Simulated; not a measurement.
# Mg4Ni4Ge4, r2SCAN +U: a self-consistent calculation at fixed positions

Program: an electronic-structure code (development build), plane waves with its own PAW datasets. The cell is disordered. It was generated, and needn't be a real material.

## Input

Lengths are in Å, energies in eV and positions fractional. Keys for the starting density, mixing and convergence are left out.

```yaml
crystal:
  lattice:
    - [5.44752, 0.487879, 0.429015]
    - [-0.000444, 6.122341, -0.967603]
    - [-0.399987, 1.116525, 5.359521]
  atoms:
    - { symbol: Mg, position: [0.165471, 0.216412, 0.028684] }
    - { symbol: Mg, position: [0.779453, 0.229057, 0.552861] }
    - { symbol: Mg, position: [0.417946, 0.93467, 0.737275] }
    - { symbol: Mg, position: [0.587361, 0.662939, 0.095757] }
    - { symbol: Ni, position: [0.249634, 0.556425, 0.755649] }
    - { symbol: Ni, position: [0.697691, 0.275669, 0.004263] }
    - { symbol: Ni, position: [0.087172, 0.637278, 0.163699] }
    - { symbol: Ni, position: [0.511185, 0.021805, 0.286466] }
    - { symbol: Ge, position: [0.886739, 0.924587, 0.906412] }
    - { symbol: Ge, position: [0.809038, 0.611179, 0.68651] }
    - { symbol: Ge, position: [0.379814, 0.390967, 0.377998] }
    - { symbol: Ge, position: [0.097736, 0.952075, 0.40583] }
kpoints:
  mp_grid: { grid: [4, 3, 4], shift: [0.5, 0.0, 0.5] }
magnetization:
  spin_polarized: false
scf:
  occupations: { method: fermi_dirac, width: 0.0163 }
  lower_state_search: "off"
hamiltonian:
  pseudopotentials: { kind: paw }
  xc: r2scan
  hubbard:
    projectors: all-electron-ortho-atomic
    sites: [{ species: Ni, l: d, u_eff: 3.08 }]
basis:
  ecutwfc: 500
```

## Result

- Free energy: -48290.5426 eV per cell, -4024.2119 eV per atom (its zero depends on the PAW datasets)
- Energy extrapolated to zero smearing: -48290.5412 eV per cell
- Valence electrons: 168
- k-points at the start of the run: 24
- Spin: not polarised

Electrons near each atom are the smooth valence density's integral over a sphere (radii in Å: Mg 1.40, Ni 1.38, Ge 1.40). The spheres may overlap, only waves up to 11 Å⁻¹ are summed, and the values aren't ionic charges.

| Atom | Electrons |
|---|---|
| Mg 1 | 9.29 |
| Mg 2 | 9.32 |
| Mg 3 | 9.19 |
| Mg 4 | 9.34 |
| Ni 5 | 17.68 |
| Ni 6 | 17.73 |
| Ni 7 | 17.75 |
| Ni 8 | 17.87 |
| Ge 9 | 13.28 |
| Ge 10 | 13.08 |
| Ge 11 | 13.16 |
| Ge 12 | 13.08 |

Eigenvalues of the Hubbard occupation matrices (for one spin):

- Ni 5 3d: 0.81 0.91 0.93 0.95 0.96
- Ni 6 3d: 0.87 0.92 0.92 0.93 0.95
- Ni 7 3d: 0.80 0.90 0.92 0.95 0.95
- Ni 8 3d: 0.86 0.91 0.92 0.94 0.95

Long-wave Fourier components of the smooth valence density, as its integral over the cell times exp(-iG·r), in electrons:

| h k l | d, Å | Re | Im |
|---|---|---|---|
| 0 1 0 | 6.174 | -2.31 | 2.89 |
| 0 0 1 | 5.482 | 15.1 | -6.38 |
| 1 0 0 | 5.470 | -1.87 | -3.03 |
| 1 1 0 | 4.255 | 6.91 | 28.2 |
| 0 1 1 | 4.198 | -14.7 | -12.9 |
| 0 1 -1 | 4.007 | 2.40 | 13.7 |
| 1 -1 0 | 3.950 | -17.3 | -6.71 |
| 1 0 1 | 3.908 | -3.49 | 21.3 |
| 1 0 -1 | 3.837 | 16.4 | 2.52 |
| 1 1 1 | 3.440 | 9.16 | 11.3 |
| 1 1 -1 | 3.287 | -5.08 | -2.29 |
| 1 -1 -1 | 3.231 | 9.84 | 2.26 |
| 1 -1 1 | 3.180 | -14.8 | 10.8 |
| 0 2 0 | 3.087 | 14.3 | -14.6 |

This state isn't known to be the ground state.
